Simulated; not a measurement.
# Ga4Br4Te4, a composed functional: a self-consistent calculation at fixed positions

Program: an electronic-structure code (development build), plane waves with its own PAW datasets. The cell is a known structure type with other elements put in, at an estimated volume, with no exact symmetry. It was generated, and needn't be a real material.

## Input

Lengths are in Å, energies in eV and positions fractional. Keys for the starting density, mixing and convergence are left out.

```yaml
crystal:
  lattice:
    - [6.04433472, 0.11468774, -0.00630579]
    - [0.28350465, 14.72355696, -0.34796553]
    - [-0.00439863, -0.09818866, 4.17957565]
  atoms:
    - { symbol: Ga, position: [0.008074, 0.323517, 0.01975] }
    - { symbol: Ga, position: [0.989282, 0.681491, 0.982974] }
    - { symbol: Ga, position: [0.541738, 0.183778, 0.542613] }
    - { symbol: Ga, position: [0.471687, 0.807295, 0.585013] }
    - { symbol: Br, position: [0.257524, 0.429427, 0.977725] }
    - { symbol: Br, position: [0.719149, 0.569837, 0.068111] }
    - { symbol: Br, position: [0.803311, 0.069884, 0.519496] }
    - { symbol: Br, position: [0.208103, 0.944234, 0.52773] }
    - { symbol: Te, position: [0.296314, 0.168901, 0.998542] }
    - { symbol: Te, position: [0.786887, 0.851518, 0.955143] }
    - { symbol: Te, position: [0.721203, 0.345487, 0.567709] }
    - { symbol: Te, position: [0.258818, 0.67707, 0.484577] }
kpoints:
  mp_grid: { grid: [3, 2, 4], shift: [0.0, 0.5, 0.5] }
magnetization:
  spin_polarized: false
scf:
  occupations: { method: fermi_dirac }
  lower_state_search: "off"
hamiltonian:
  pseudopotentials: { kind: paw }
  xc: { exchange: b88, correlation: lyp }
basis:
  ecutwfc: 420
```

## Result

- Free energy: -54344.3436 eV per cell, -4528.6953 eV per atom (its zero depends on the PAW datasets)
- Energy extrapolated to zero smearing: -54344.3427 eV per cell
- Valence electrons: 144
- k-points at the start of the run: 12
- Spin: not polarised

Electrons near each atom are the smooth valence density's integral over a sphere (radii in Å: Ga 1.40, Br 1.40, Te 1.40). The spheres may overlap, only waves up to 11 Å⁻¹ are summed, and the values aren't ionic charges.

| Atom | Electrons |
|---|---|
| Ga 1 | 12.11 |
| Ga 2 | 11.98 |
| Ga 3 | 12.27 |
| Ga 4 | 12.07 |
| Br 5 | 6.17 |
| Br 6 | 6.05 |
| Br 7 | 6.14 |
| Br 8 | 6.05 |
| Te 9 | 14.19 |
| Te 10 | 14.08 |
| Te 11 | 14.15 |
| Te 12 | 14.27 |

Long-wave Fourier components of the smooth valence density, as its integral over the cell times exp(-iG·r), in electrons:

| h k l | d, Å | Re | Im |
|---|---|---|---|
| 0 1 0 | 14.703 | 0.12 | -0.14 |
| 0 2 0 | 7.352 | -41.4 | 2.34 |
| 1 0 0 | 6.041 | -1.52 | 0.95 |
| 1 1 0 | 5.664 | -8.50 | 6.41 |
| 1 -1 0 | 5.514 | -16.3 | -6.06 |
| 0 3 0 | 4.901 | 2.67 | -3.75 |
| 1 2 0 | 4.757 | -19.8 | 10.1 |
| 1 -2 0 | 4.582 | 29.5 | -1.07 |
| 0 0 1 | 4.176 | 1.94 | 15.1 |
| 0 1 -1 | 4.068 | -6.71 | -6.80 |
| 0 1 1 | 3.968 | -8.73 | 3.30 |
| 1 3 0 | 3.879 | 32.0 | -0.76 |
| 1 -3 0 | 3.737 | 41.3 | -2.45 |
| 0 2 -1 | 3.707 | 10.5 | 10.0 |

This state isn't known to be the ground state.
